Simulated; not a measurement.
# ZnSbS2, PBE with spin-orbit coupling: a self-consistent calculation at fixed positions

Program: an electronic-structure code (development build), plane waves with its own PAW datasets. The cell is a known structure type with other elements put in, then strained and with its atoms displaced. It was generated, and needn't be a real material.

## Input

Lengths are in Å, energies in eV and positions fractional. Keys for the starting density, mixing and convergence are left out.

```yaml
crystal:
  lattice:
    - [1.759066, 3.067533, -0.03038]
    - [-1.746351, 3.060192, -0.020581]
    - [-0.018308, -0.05497, 6.612953]
  atoms:
    - { symbol: Zn, position: [0.981848, 0.011802, 0.0018] }
    - { symbol: Sb, position: [0.993377, 0.004624, 0.497217] }
    - { symbol: S, position: [0.339502, 0.336861, 0.24873] }
    - { symbol: S, position: [0.665073, 0.663495, 0.752088] }
kpoints:
  mp_grid: { grid: [6, 6, 3], shift: [0.5, 0.5, 0.0] }
magnetization:
  noncollinear: true
  spin_orbit: true
scf:
  occupations: { method: fermi_dirac, width: 0.0353 }
hamiltonian:
  pseudopotentials: { kind: paw_fr }
  xc: pbe
basis:
  ecutwfc: 420
```

## Result

- Free energy: -11609.8160 eV per cell, -2902.4540 eV per atom (its zero depends on the PAW datasets)
- Energy extrapolated to zero smearing: -11609.8134 eV per cell
- Valence electrons: 39
- k-points at the start of the run: 54
- Spin: spinor wavefunctions, with every site's spin moment under 0.01 μB

Electrons near each atom are the smooth valence density's integral over a sphere (radii in Å: Zn 1.40, Sb 1.40, S 1.32). The spheres may overlap, only waves up to 11 Å⁻¹ are summed, and the values aren't ionic charges.

| Atom | Electrons |
|---|---|
| Zn 1 | 11.15 |
| Sb 2 | 13.18 |
| S 3 | 5.45 |
| S 4 | 5.42 |

Long-wave Fourier components of the smooth valence density, as its integral over the cell times exp(-iG·r), in electrons:

| h k l | d, Å | Re | Im |
|---|---|---|---|
| 0 0 1 | 6.612 | -2.00 | -0.34 |
| 0 0 2 | 3.306 | 12.3 | 0.16 |
| 1 1 0 | 3.063 | 15.0 | 0.49 |
| 1 0 0 | 3.048 | 14.5 | 1.37 |
| 0 1 0 | 3.037 | 14.6 | -0.88 |
| 1 1 -1 | 2.797 | -4.37 | 0.52 |
| 1 0 -1 | 2.782 | 3.59 | 0.76 |
| 0 1 -1 | 2.764 | 3.62 | -0.12 |
| 1 1 1 | 2.762 | 3.78 | -0.09 |
| 0 1 1 | 2.756 | -4.09 | -0.58 |
| 1 0 1 | 2.754 | -4.08 | 0.42 |
| 1 1 -2 | 2.266 | 15.1 | 0.27 |
| 1 0 -2 | 2.256 | 15.1 | 1.00 |
| 0 1 -2 | 2.240 | 15.0 | -0.78 |

This state isn't known to be the ground state.
